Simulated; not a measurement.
# Ni2Sb2, PBE +U: a self-consistent calculation at fixed positions

Program: an electronic-structure code (development build), plane waves with its own PAW datasets. The cell is a known structure type with other elements put in, at an estimated volume. It was generated, and needn't be a real material.

## Input

Lengths are in Å, energies in eV and positions fractional. Keys for the starting density, mixing and convergence are left out.

```yaml
crystal:
  lattice:
    - [5.39506471, 2.69753235, 2.69753235]
    - [2.69753235, 5.39506471, 2.69753235]
    - [2.69753235, 2.69753235, 5.39506471]
  atoms:
    - { symbol: Ni, position: [0.0, 0.0, 0.0], spin: 3.0 }
    - { symbol: Ni, position: [0.5, 0.5, 0.5], spin: 3.0 }
    - { symbol: Sb, position: [0.25, 0.25, 0.25] }
    - { symbol: Sb, position: [0.75, 0.75, 0.75] }
kpoints:
  mp_grid: { grid: [6, 6, 6], shift: [0.5, 0.5, 0.5] }
magnetization:
  spin_polarized: true
scf:
  occupations: { method: fermi_dirac, width: 0.037 }
hamiltonian:
  pseudopotentials: { kind: paw }
  xc: pbe
  hubbard:
    projectors: all-electron-ortho-atomic
    sites: [{ species: Ni, l: d, u_eff: 6.37 }]
basis:
  ecutwfc: 420
```

## Result

- Free energy: -24643.3206 eV per cell, -6160.8301 eV per atom (its zero depends on the PAW datasets)
- Energy extrapolated to zero smearing: -24643.3155 eV per cell
- Valence electrons: 66
- k-points at the start of the run: 108 (the crystal's symmetry wasn't imposed)
- Spin: collinear
- Total spin moment of the cell: about 1.2 μB

Electrons near each atom are the smooth valence density's integral over a sphere (radii in Å: Ni 1.38, Sb 1.40). The spheres may overlap, only waves up to 11 Å⁻¹ are summed, and the values aren't ionic charges. The spin moments are the program's own, from other spheres that don't overlap.

| Atom | Electrons | Spin moment, μB |
|---|---|---|
| Ni 1 | 17.56 | 0.81 |
| Ni 2 | 17.56 | 0.81 |
| Sb 3 | 13.16 | -0.11 |
| Sb 4 | 13.16 | -0.11 |

Long-wave Fourier components of the smooth valence density, as its integral over the cell times exp(-iG·r), in electrons:

| h k l | d, Å | Re | Im |
|---|---|---|---|
| 1 0 1 | 3.115 | 9.50 | 0.00 |
| 0 1 1 | 3.115 | 9.50 | 0.00 |
| 1 1 0 | 3.115 | 9.50 | 0.00 |
| 2 2 2 | 3.115 | 9.51 | 0.00 |
| 1 1 2 | 2.697 | 41.8 | 0.00 |
| 1 2 1 | 2.697 | 41.9 | 0.00 |
| 2 1 1 | 2.697 | 41.8 | 0.00 |
| 0 1 -1 | 1.907 | 31.3 | 0.00 |
| 1 -1 0 | 1.907 | 31.3 | 0.00 |
| 1 0 -1 | 1.907 | 31.2 | 0.00 |
| 2 3 3 | 1.907 | 31.3 | 0.00 |
| 3 2 3 | 1.907 | 31.1 | 0.00 |
| 3 3 2 | 1.907 | 31.3 | 0.00 |
| 0 0 2 | 1.627 | 8.27 | 0.00 |

This state isn't known to be the ground state.
